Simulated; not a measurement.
# Rb2Na2S2, r2SCAN: a self-consistent calculation at fixed positions

Program: an electronic-structure code (development build), plane waves with its own PAW datasets. The cell is disordered. It was generated, and needn't be a real material.

## Input

Lengths are in Å, energies in eV and positions fractional. Keys for the starting density, mixing and convergence are left out.

```yaml
crystal:
  lattice:
    - [5.394034, 0.610052, 0.757205]
    - [-0.877765, 6.421331, -0.174974]
    - [0.935696, -0.645388, 5.299023]
  atoms:
    - { symbol: Rb, position: [0.54471, 0.097775, 0.015976] }
    - { symbol: Rb, position: [0.532948, 0.642524, 0.357299] }
    - { symbol: Na, position: [0.013271, 0.95123, 0.452268] }
    - { symbol: Na, position: [0.150928, 0.345758, 0.770224] }
    - { symbol: S, position: [0.170326, 0.755455, 0.951139] }
    - { symbol: S, position: [0.830406, 0.660753, 0.771102] }
kpoints:
  mp_grid: { grid: [4, 3, 4], shift: [0.5, 0.5, 0.5] }
magnetization:
  spin_polarized: false
scf:
  occupations: { method: fermi_dirac }
  lower_state_search: "off"
hamiltonian:
  pseudopotentials: { kind: paw }
  xc: r2scan
basis:
  ecutwfc: 500
```

## Result

- Free energy: -11347.2870 eV per cell, -1891.2145 eV per atom (its zero depends on the PAW datasets)
- Energy extrapolated to zero smearing: -11347.2425 eV per cell
- Valence electrons: 48
- k-points at the start of the run: 24
- Spin: not polarised

Electrons near each atom are the smooth valence density's integral over a sphere (radii in Å: Rb 1.40, Na 1.40, S 1.32). The spheres may overlap, only waves up to 11 Å⁻¹ are summed, and the values aren't ionic charges.

| Atom | Electrons |
|---|---|
| Rb 1 | 7.50 |
| Rb 2 | 7.50 |
| Na 3 | 8.33 |
| Na 4 | 8.31 |
| S 5 | 5.27 |
| S 6 | 5.27 |

Long-wave Fourier components of the smooth valence density, as the integral over the cell of the density times exp(-iG·r), in electrons:

| h k l | d, Å | Re | Im |
|---|---|---|---|
| 0 1 0 | 6.390 | 2.00 | 6.75 |
| 1 0 0 | 5.241 | 4.08 | -3.89 |
| 0 0 1 | 5.111 | 0.86 | 5.76 |
| 0 1 -1 | 4.363 | -5.73 | 1.46 |
| 1 0 1 | 4.347 | -2.10 | 7.41 |
| 1 1 0 | 4.100 | -1.61 | 2.31 |
| 1 -1 0 | 4.006 | 6.84 | 0.36 |
| 1 -1 1 | 3.819 | -17.8 | -3.97 |
| 0 1 1 | 3.701 | 4.42 | -10.1 |
| 1 1 1 | 3.405 | -11.8 | -6.40 |
| 1 0 -1 | 3.220 | -10.5 | -9.16 |
| 0 2 0 | 3.195 | -0.49 | -0.87 |
| 1 1 -1 | 3.025 | -6.69 | 16.9 |
| 0 2 -1 | 2.939 | 0.48 | 0.88 |

This state isn't known to be the ground state.
